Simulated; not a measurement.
# Fe2S8Ce3Yb, r2SCAN: a self-consistent calculation at fixed positions

Program: an electronic-structure code (development build), plane waves with its own PAW datasets. The cell is a crystal's, with a point defect. It was generated, and needn't be a real material.

## Input

Lengths are in Å, energies in eV and positions fractional. Keys for the starting density, mixing and convergence are left out.

```yaml
crystal:
  lattice:
    - [-0.005446, 5.6457, 5.580545]
    - [5.613395, -0.047571, 5.62267]
    - [5.552083, 5.626513, 0.013741]
  atoms:
    - { symbol: Fe, position: [0.026853, 0.998875, 0.994092] }
    - { symbol: Fe, position: [0.252695, 0.24729, 0.250397] }
    - { symbol: S, position: [0.373404, 0.381659, 0.37537] }
    - { symbol: S, position: [0.381988, 0.859132, 0.878274] }
    - { symbol: S, position: [0.378364, 0.376982, 0.868845] }
    - { symbol: S, position: [0.881292, 0.383452, 0.872306] }
    - { symbol: S, position: [0.874418, 0.377492, 0.38348] }
    - { symbol: S, position: [0.868456, 0.89159, 0.858142] }
    - { symbol: S, position: [0.368559, 0.874274, 0.372978] }
    - { symbol: S, position: [0.870993, 0.876234, 0.37903] }
    - { symbol: Ce, position: [0.630489, 0.621355, 0.63106] }
    - { symbol: Yb, position: [0.121861, 0.637182, 0.6271] }
    - { symbol: Ce, position: [0.620276, 0.610276, 0.136537] }
    - { symbol: Ce, position: [0.609907, 0.137913, 0.627167] }
kpoints:
  mp_grid: { grid: [3, 3, 3], shift: [0.0, 0.0, 0.0] }
magnetization:
  spin_polarized: false
scf:
  occupations: { method: fermi_dirac }
  lower_state_search: standard
hamiltonian:
  pseudopotentials: { kind: paw }
  xc: r2scan
basis:
  ecutwfc: 500
```

## Result

- Free energy: -49810.7989 eV per cell, -3557.9142 eV per atom (its zero depends on the PAW datasets)
- Energy extrapolated to zero smearing: -49810.3424 eV per cell
- Valence electrons: 140
- k-points at the start of the run: 14
- Spin: not polarised

Electrons near each atom are the smooth valence density's integral over a sphere (radii in Å: Fe 1.40, S 1.32, Ce 1.40, Yb 1.40). The spheres may overlap, only waves up to 11 Å⁻¹ are summed, and the values aren't ionic charges.

| Atom | Electrons |
|---|---|
| Fe 1 | 15.15 |
| Fe 2 | 15.19 |
| S 3 | 5.43 |
| S 4 | 5.47 |
| S 5 | 5.41 |
| S 6 | 5.39 |
| S 7 | 5.40 |
| S 8 | 5.34 |
| S 9 | 5.37 |
| S 10 | 5.36 |
| Ce 11 | 9.30 |
| Yb 12 | 22.01 |
| Ce 13 | 9.29 |
| Ce 14 | 9.29 |

Long-wave Fourier components of the smooth valence density, as its integral over the cell times exp(-iG·r), in electrons:

| h k l | d, Å | Re | Im |
|---|---|---|---|
| 0 1 0 | 6.540 | -7.54 | 7.62 |
| 1 0 0 | 6.474 | 9.20 | -12.6 |
| 1 1 1 | 6.467 | -8.17 | -9.02 |
| 0 0 1 | 6.445 | -8.01 | 8.57 |
| 1 0 1 | 5.660 | -1.20 | 10.7 |
| 1 1 0 | 5.595 | 2.39 | 10.1 |
| 0 1 1 | 5.585 | -1.33 | -11.9 |
| 1 -1 0 | 3.999 | 13.5 | -5.34 |
| 0 1 -1 | 3.989 | 37.9 | -1.46 |
| 1 2 1 | 3.972 | 37.6 | -1.44 |
| 2 1 1 | 3.969 | 13.0 | -1.28 |
| 1 1 2 | 3.952 | 37.8 | -2.94 |
| 1 0 -1 | 3.933 | 13.2 | -3.75 |
| 1 -1 1 | 3.424 | 28.4 | -27.7 |

This state isn't known to be the ground state.
